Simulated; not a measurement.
# Bi2O4I2Sr2, PBE with spin-orbit coupling: a self-consistent calculation at fixed positions

Program: an electronic-structure code (development build), plane waves with its own PAW datasets. The cell is a known structure type with other elements put in, at an estimated volume. It was generated, and needn't be a real material.

## Input

Lengths are in Å, energies in eV and positions fractional. Keys for the starting density, mixing and convergence are left out.

```yaml
crystal:
  lattice:
    - [6.060204, 0.0, 0.0]
    - [3.030102, -6.737611, 0.0]
    - [0.0, 0.0, -5.932435]
  atoms:
    - { symbol: Bi, position: [0.0796, 0.8408, 0.75] }
    - { symbol: Bi, position: [0.9204, 0.1592, 0.25] }
    - { symbol: O, position: [0.247, 0.0, 0.0] }
    - { symbol: O, position: [0.753, 0.0, 0.5] }
    - { symbol: O, position: [0.753, 0.0, 0.0] }
    - { symbol: O, position: [0.247, 0.0, 0.5] }
    - { symbol: I, position: [0.7456, 0.5088, 0.75] }
    - { symbol: I, position: [0.2544, 0.4912, 0.25] }
    - { symbol: Sr, position: [0.3943, 0.2114, 0.75] }
    - { symbol: Sr, position: [0.6057, 0.7886, 0.25] }
kpoints:
  mp_grid: { grid: [3, 3, 3], shift: [0.0, 0.0, 0.0] }
magnetization:
  noncollinear: true
  spin_orbit: true
scf:
  occupations: { method: fermi_dirac }
hamiltonian:
  pseudopotentials: { kind: paw_fr }
  xc: pbe
basis:
  ecutwfc: 420
```

## Result

- Free energy: -49275.0562 eV per cell, -4927.5056 eV per atom (its zero depends on the PAW datasets)
- Energy extrapolated to zero smearing: -49275.0562 eV per cell
- Valence electrons: 108
- k-points at the start of the run: 8
- Spin: spinor wavefunctions, with every site's spin moment under 0.01 μB

Electrons near each atom are the smooth valence density's integral over a sphere (radii in Å: Bi 1.40, O 0.95, I 1.40, Sr 1.40). The spheres may overlap, only waves up to 11 Å⁻¹ are summed, and the values aren't ionic charges.

| Atom | Electrons |
|---|---|
| Bi 1 | 12.62 |
| Bi 2 | 12.62 |
| O 3 | 5.56 |
| O 4 | 5.56 |
| O 5 | 5.56 |
| O 6 | 5.56 |
| I 7 | 15.13 |
| I 8 | 15.13 |
| Sr 9 | 8.02 |
| Sr 10 | 8.02 |

Long-wave Fourier components of the smooth valence density, as its integral over the cell times exp(-iG·r), in electrons:

| h k l | d, Å | Re | Im |
|---|---|---|---|
| 0 1 0 | 6.738 | 10.7 | 0.00 |
| 1 0 0 | 5.527 | 8.65 | 0.00 |
| 1 1 0 | 5.527 | 8.65 | 0.00 |
| 0 1 1 | 4.452 | -6.61 | 0.00 |
| 0 1 -1 | 4.452 | 6.61 | 0.00 |
| 1 0 1 | 4.044 | -7.81 | 0.00 |
| 1 0 -1 | 4.044 | 7.81 | 0.00 |
| 1 1 1 | 4.044 | 7.81 | 0.00 |
| 1 1 -1 | 4.044 | -7.81 | 0.00 |
| 1 2 0 | 3.609 | 8.01 | 0.00 |
| 1 -1 0 | 3.609 | 8.01 | 0.00 |
| 0 2 0 | 3.369 | 24.7 | 0.00 |
| 1 2 1 | 3.083 | -45.6 | 0.00 |
| 1 2 -1 | 3.083 | 45.6 | 0.00 |

This state isn't known to be the ground state.
